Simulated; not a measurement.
# Cl6TlCs3, a composed functional: a self-consistent calculation at fixed positions

Program: an electronic-structure code (development build), plane waves with its own PAW datasets. The cell is a known structure type with other elements put in, then strained and with its atoms displaced. It was generated, and needn't be a real material.

## Input

Lengths are in Å, energies in eV and positions fractional. Keys for the starting density, mixing and convergence are left out.

```yaml
crystal:
  lattice:
    - [0.047817, 7.661552, 0.016025]
    - [7.706033, 0.047817, -0.083687]
    - [3.936332, 3.843309, -5.535736]
  atoms:
    - { symbol: Cl, position: [0.97142, 0.236045, 0.067063] }
    - { symbol: Cl, position: [0.310432, 0.029695, 0.975929] }
    - { symbol: Cl, position: [0.011531, 0.721873, 0.978133] }
    - { symbol: Cl, position: [0.70478, 0.0213, 0.98905] }
    - { symbol: Tl, position: [0.969894, 0.98113, 0.030436] }
    - { symbol: Cl, position: [0.230237, 0.16814, 0.612489] }
    - { symbol: Cl, position: [0.718777, 0.776151, 0.498998] }
    - { symbol: Cs, position: [0.48417, 0.493222, 0.987125] }
    - { symbol: Cs, position: [0.758406, 0.254831, 0.493475] }
    - { symbol: Cs, position: [0.236893, 0.749181, 0.502806] }
kpoints:
  mp_grid: { grid: [3, 3, 3], shift: [0.0, 0.5, 0.5] }
magnetization:
  spin_polarized: false
scf:
  occupations: { method: cold, width: 0.0336 }
  lower_state_search: "off"
hamiltonian:
  pseudopotentials: { kind: paw }
  xc: { exchange: b88, correlation: lyp }
basis:
  ecutwfc: 420
```

## Result

- Free energy: -35055.3786 eV per cell, -3505.5379 eV per atom (its zero depends on the PAW datasets)
- Energy extrapolated to zero smearing: -35055.3786 eV per cell
- Valence electrons: 82
- k-points at the start of the run: 14
- Spin: not polarised

Electrons near each atom are the smooth valence density's integral over a sphere (radii in Å: Cl 1.28, Tl 1.40, Cs 1.40). The spheres may overlap, only waves up to 11 Å⁻¹ are summed, and the values aren't ionic charges.

| Atom | Electrons |
|---|---|
| Cl 1 | 6.52 |
| Cl 2 | 6.35 |
| Cl 3 | 6.42 |
| Cl 4 | 6.44 |
| Tl 5 | 12.07 |
| Cl 6 | 6.36 |
| Cl 7 | 6.32 |
| Cs 8 | 6.73 |
| Cs 9 | 6.73 |
| Cs 10 | 6.70 |

Long-wave Fourier components of the smooth valence density, as its integral over the cell times exp(-iG·r), in electrons:

| h k l | d, Å | Re | Im |
|---|---|---|---|
| 0 1 1 | 6.376 | 12.6 | -2.18 |
| 1 0 0 | 6.300 | 12.5 | 2.10 |
| 1 0 1 | 6.274 | 16.8 | -3.44 |
| 0 1 0 | 6.247 | 19.4 | -0.40 |
| 0 0 1 | 5.501 | 16.2 | 1.83 |
| 1 1 1 | 5.467 | 9.58 | 2.44 |
| 1 -1 0 | 5.399 | 9.41 | 0.31 |
| 1 1 2 | 3.902 | 6.76 | 4.44 |
| 1 -1 -1 | 3.889 | 5.44 | -1.20 |
| 1 1 0 | 3.854 | 10.4 | 1.03 |
| 0 2 1 | 3.852 | 31.4 | -2.02 |
| 2 0 1 | 3.830 | 31.7 | 2.55 |
| 1 -1 1 | 3.818 | 13.5 | 1.65 |
| 0 1 2 | 3.340 | 5.07 | -0.07 |

This state isn't known to be the ground state.
